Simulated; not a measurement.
# SbO6GaSr2, PBE0: a self-consistent calculation at fixed positions

Program: an electronic-structure code (development build), plane waves with its own PAW datasets. The cell is a known structure type with other elements put in, then strained and with its atoms displaced. It was generated, and needn't be a real material.

## Input

Lengths are in Å, energies in eV and positions fractional. Keys for the starting density, mixing and convergence are left out.

```yaml
crystal:
  lattice:
    - [0.002534, 4.008205, 4.010082]
    - [4.010575, 0.003298, 4.009318]
    - [4.011007, 4.007873, 0.002866]
  atoms:
    - { symbol: Sb, position: [0.019136, 0.000169, 0.988946] }
    - { symbol: O, position: [0.751414, 0.245355, 0.221346] }
    - { symbol: O, position: [0.214939, 0.756278, 0.257064] }
    - { symbol: O, position: [0.251448, 0.760405, 0.771179] }
    - { symbol: O, position: [0.758731, 0.246746, 0.749472] }
    - { symbol: O, position: [0.247765, 0.245214, 0.728979] }
    - { symbol: O, position: [0.770022, 0.769254, 0.240204] }
    - { symbol: Ga, position: [0.500022, 0.505306, 0.494297] }
    - { symbol: Sr, position: [0.233114, 0.244051, 0.268694] }
    - { symbol: Sr, position: [0.756007, 0.742481, 0.746519] }
kpoints:
  mp_grid: { grid: [2, 2, 2], shift: [0, 0, 0] }
magnetization:
  spin_polarized: false
scf:
  occupations: { method: fermi_dirac, width: 0.0342 }
hamiltonian:
  pseudopotentials: { kind: paw }
  xc: pbe0
basis:
  ecutwfc: 420
```

## Result

The hybrid ran on the mesh above. Its free energy and density were then corrected to a 4×4×4 mesh, by adding the change that a PBE run showed between the two meshes.

- Free energy: -20774.5988 eV per cell, -2077.4599 eV per atom (its zero depends on the PAW datasets)
- Valence electrons: 84
- k-points at the start of the run: 8
- Spin: not polarised

Electrons near each atom are the smooth valence density's integral over a sphere (radii in Å: Sb 1.40, O 0.95, Ga 1.40, Sr 1.40). The spheres may overlap, only waves up to 11 Å⁻¹ are summed, and the values aren't ionic charges.

| Atom | Electrons |
|---|---|
| Sb 1 | 14.63 |
| O 2 | 5.79 |
| O 3 | 5.83 |
| O 4 | 5.85 |
| O 5 | 5.77 |
| O 6 | 5.82 |
| O 7 | 5.79 |
| Ga 8 | 12.06 |
| Sr 9 | 7.97 |
| Sr 10 | 7.96 |

Long-wave Fourier components of the smooth valence density, as its integral over the cell times exp(-iG·r), in electrons:

| h k l | d, Å | Re | Im |
|---|---|---|---|
| 1 1 1 | 4.631 | 5.83 | -0.54 |
| 1 0 0 | 4.628 | 3.83 | -1.15 |
| 0 0 1 | 4.627 | 0.75 | 0.43 |
| 0 1 0 | 4.626 | 2.28 | 0.27 |
| 0 1 1 | 4.010 | 19.0 | 0.98 |
| 1 1 0 | 4.008 | 18.9 | -1.02 |
| 1 0 1 | 4.006 | 18.7 | -0.08 |
| 1 2 1 | 2.836 | 17.3 | 0.90 |
| 1 1 2 | 2.835 | 17.1 | 0.66 |
| 2 1 1 | 2.835 | 17.0 | -1.65 |
| 1 0 -1 | 2.834 | 16.5 | 1.34 |
| 1 -1 0 | 2.833 | 16.8 | -1.76 |
| 0 1 -1 | 2.832 | 16.7 | 0.38 |
| 1 2 2 | 2.419 | -1.88 | 0.14 |

This state isn't known to be the ground state.
